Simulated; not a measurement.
# Ru4La2, PBE: a self-consistent calculation at fixed positions

Program: an electronic-structure code (development build), plane waves with its own PAW datasets. The cell is strained, with displaced atoms. It was generated, and needn't be a real material.

## Input

Lengths are in Å, energies in eV and positions fractional. Keys for the starting density, mixing and convergence are left out.

```yaml
crystal:
  lattice:
    - [-0.028187, 3.764415, 3.749993]
    - [3.94513, -0.133405, 3.855212]
    - [3.811517, 3.73602, 0.000207]
  atoms:
    - { symbol: Ru, position: [0.6273, 0.632322, 0.601739] }
    - { symbol: Ru, position: [0.144306, 0.624734, 0.61579] }
    - { symbol: Ru, position: [0.644484, 0.621934, 0.107695] }
    - { symbol: Ru, position: [0.630671, 0.145744, 0.622943] }
    - { symbol: La, position: [0.020848, 0.007429, 0.974207] }
    - { symbol: La, position: [0.274526, 0.245281, 0.244081] }
kpoints:
  mp_grid: { grid: [4, 4, 4], shift: [0.5, 0.5, 0.0] }
magnetization:
  spin_polarized: false
scf:
  occupations: { method: fermi_dirac }
  lower_state_search: "off"
hamiltonian:
  pseudopotentials: { kind: paw }
  xc: pbe
basis:
  ecutwfc: 420
```

## Result

- Free energy: -36015.4686 eV per cell, -6002.5781 eV per atom (its zero depends on the PAW datasets)
- Energy extrapolated to zero smearing: -36015.3320 eV per cell
- Valence electrons: 86
- k-points at the start of the run: 32
- Spin: not polarised

Electrons near each atom are the smooth valence density's integral over a sphere (radii in Å: Ru 1.40, La 1.40). The spheres may overlap, only waves up to 11 Å⁻¹ are summed, and the values aren't ionic charges.

| Atom | Electrons |
|---|---|
| Ru 1 | 15.24 |
| Ru 2 | 15.22 |
| Ru 3 | 15.20 |
| Ru 4 | 15.22 |
| La 5 | 8.41 |
| La 6 | 8.42 |

Long-wave Fourier components of the smooth valence density, as its integral over the cell times exp(-iG·r), in electrons:

| h k l | d, Å | Re | Im |
|---|---|---|---|
| 0 1 0 | 4.573 | -11.9 | 9.90 |
| 1 0 0 | 4.408 | -11.7 | 10.7 |
| 0 0 1 | 4.368 | -11.8 | 11.1 |
| 1 1 1 | 4.366 | -13.0 | -8.48 |
| 0 1 1 | 3.889 | 1.73 | 0.21 |
| 1 0 1 | 3.813 | 2.19 | 0.91 |
| 1 1 0 | 3.800 | 1.36 | -0.42 |
| 1 -1 0 | 2.781 | 6.77 | -1.66 |
| 1 2 1 | 2.755 | 7.03 | 1.41 |
| 0 1 -1 | 2.729 | 6.44 | -0.81 |
| 1 0 -1 | 2.683 | 6.40 | 0.20 |
| 1 1 2 | 2.668 | 6.41 | -3.91 |
| 2 1 1 | 2.657 | 6.03 | -2.87 |
| 0 2 1 | 2.387 | 14.2 | 11.7 |

This state isn't known to be the ground state.
